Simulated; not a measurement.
# Si4Pb4, r2SCAN: a self-consistent calculation at fixed positions

Program: an electronic-structure code (development build), plane waves with its own PAW datasets. The cell is a known structure type with other elements put in, at an estimated volume. It was generated, and needn't be a real material.

## Input

Lengths are in Å, energies in eV and positions fractional. Keys for the starting density, mixing and convergence are left out.

```yaml
crystal:
  lattice:
    - [5.471133, 0.0, 0.0]
    - [0.0, 5.471133, 0.0]
    - [0.0, 0.0, 5.471133]
  atoms:
    - { symbol: Si, position: [0.84, 0.84, 0.84] }
    - { symbol: Si, position: [0.66, 0.16, 0.34] }
    - { symbol: Si, position: [0.34, 0.66, 0.16] }
    - { symbol: Si, position: [0.16, 0.34, 0.66] }
    - { symbol: Pb, position: [0.14, 0.14, 0.14] }
    - { symbol: Pb, position: [0.36, 0.86, 0.64] }
    - { symbol: Pb, position: [0.64, 0.36, 0.86] }
    - { symbol: Pb, position: [0.86, 0.64, 0.36] }
kpoints:
  mp_grid: { grid: [4, 4, 4], shift: [0.0, 0.0, 0.0] }
magnetization:
  spin_polarized: false
scf:
  occupations: { method: gaussian, width: 0.2107 }
  lower_state_search: "off"
hamiltonian:
  pseudopotentials: { kind: paw }
  xc: r2scan
basis:
  ecutwfc: 500
```

## Result

- Free energy: -50232.5908 eV per cell, -6279.0739 eV per atom (its zero depends on the PAW datasets)
- Energy extrapolated to zero smearing: -50232.5555 eV per cell
- Valence electrons: 72
- k-points at the start of the run: 11
- Spin: not polarised

Electrons near each atom are the smooth valence density's integral over a sphere (radii in Å: Si 1.40, Pb 1.40). The spheres may overlap, only waves up to 11 Å⁻¹ are summed, and the values aren't ionic charges.

| Atom | Electrons |
|---|---|
| Si 1 | 3.12 |
| Si 2 | 3.12 |
| Si 3 | 3.12 |
| Si 4 | 3.12 |
| Pb 5 | 12.17 |
| Pb 6 | 12.17 |
| Pb 7 | 12.17 |
| Pb 8 | 12.17 |

Long-wave Fourier components of the smooth valence density, as its integral over the cell times exp(-iG·r), in electrons:

| h k l | d, Å | Re | Im |
|---|---|---|---|
| 0 1 1 | 3.869 | 0.00 | -15.0 |
| 0 1 -1 | 3.869 | 0.00 | -15.0 |
| 1 0 1 | 3.869 | 0.00 | -15.0 |
| 1 0 -1 | 3.869 | 0.00 | 15.0 |
| 1 1 0 | 3.869 | 0.00 | -15.0 |
| 1 -1 0 | 3.869 | 0.00 | -15.0 |
| 1 1 1 | 3.159 | 8.93 | 11.5 |
| 1 1 -1 | 3.159 | 8.93 | -11.5 |
| 1 -1 1 | 3.159 | 8.93 | -11.5 |
| 1 -1 -1 | 3.159 | 8.93 | 11.5 |
| 0 0 2 | 2.736 | -6.35 | 0.00 |
| 0 2 0 | 2.736 | -6.35 | 0.00 |
| 2 0 0 | 2.736 | -6.35 | 0.00 |
| 0 1 2 | 2.447 | 0.00 | -13.9 |

This state isn't known to be the ground state.
